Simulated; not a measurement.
# KNbS2O8, PBEsol: a self-consistent calculation at fixed positions

Program: an electronic-structure code (development build), plane waves with its own PAW datasets. The cell is a known structure type with other elements put in, at an estimated volume. It was generated, and needn't be a real material.

## Input

Lengths are in Å, energies in eV and positions fractional. Keys for the starting density, mixing and convergence are left out.

```yaml
crystal:
  lattice:
    - [4.667738, 0.0, 0.0]
    - [-2.333869, 4.042384, 0.0]
    - [0.0, 0.0, 7.895282]
  atoms:
    - { symbol: K, position: [0.0, 0.0, 0.0] }
    - { symbol: Nb, position: [0.0, 0.0, 0.5] }
    - { symbol: S, position: [0.3333, 0.6667, 0.222] }
    - { symbol: S, position: [0.6667, 0.3333, 0.778] }
    - { symbol: O, position: [0.3333, 0.6667, 0.016] }
    - { symbol: O, position: [0.6667, 0.3333, 0.984] }
    - { symbol: O, position: [0.328, 0.344, 0.317] }
    - { symbol: O, position: [0.656, 0.984, 0.317] }
    - { symbol: O, position: [0.016, 0.672, 0.317] }
    - { symbol: O, position: [0.344, 0.328, 0.683] }
    - { symbol: O, position: [0.984, 0.656, 0.683] }
    - { symbol: O, position: [0.672, 0.016, 0.683] }
kpoints:
  mp_grid: { grid: [5, 5, 3], shift: [0.0, 0.0, 0.0] }
magnetization:
  spin_polarized: false
scf:
  occupations: { method: gaussian, width: 0.0196 }
  lower_state_search: "off"
hamiltonian:
  pseudopotentials: { kind: paw }
  xc: pbesol
basis:
  ecutwfc: 420
```

## Result

- Free energy: -12262.6636 eV per cell, -1021.8886 eV per atom (its zero depends on the PAW datasets)
- Energy extrapolated to zero smearing: -12262.6632 eV per cell
- Valence electrons: 82
- k-points at the start of the run: 24
- Spin: not polarised

Electrons near each atom are the smooth valence density's integral over a sphere (radii in Å: K 1.40, Nb 1.40, S 1.32, O 0.95). The spheres may overlap, only waves up to 11 Å⁻¹ are summed, and the values aren't ionic charges.

| Atom | Electrons |
|---|---|
| K 1 | 7.92 |
| Nb 2 | 11.29 |
| S 3 | 7.28 |
| S 4 | 7.28 |
| O 5 | 5.64 |
| O 6 | 5.64 |
| O 7 | 5.70 |
| O 8 | 5.70 |
| O 9 | 5.70 |
| O 10 | 5.70 |
| O 11 | 5.70 |
| O 12 | 5.70 |

Long-wave Fourier components of the smooth valence density, as its integral over the cell times exp(-iG·r), in electrons:

| h k l | d, Å | Re | Im |
|---|---|---|---|
| 0 0 1 | 7.895 | -4.26 | 0.00 |
| 0 1 0 | 4.042 | 6.03 | 0.00 |
| 1 0 0 | 4.042 | 6.03 | 0.00 |
| 1 -1 0 | 4.042 | 6.03 | 0.00 |
| 0 0 2 | 3.948 | -1.86 | 0.00 |
| 0 1 1 | 3.598 | -0.06 | 0.00 |
| 0 1 -1 | 3.598 | -14.4 | 0.00 |
| 1 0 1 | 3.598 | -14.4 | 0.00 |
| 1 0 -1 | 3.598 | -0.06 | 0.00 |
| 1 -1 1 | 3.598 | -0.07 | 0.00 |
| 1 -1 -1 | 3.598 | -14.4 | 0.00 |
| 0 1 2 | 2.824 | 10.6 | 0.00 |
| 0 1 -2 | 2.824 | 7.12 | 0.00 |
| 1 0 2 | 2.824 | 7.12 | 0.00 |

This state isn't known to be the ground state.
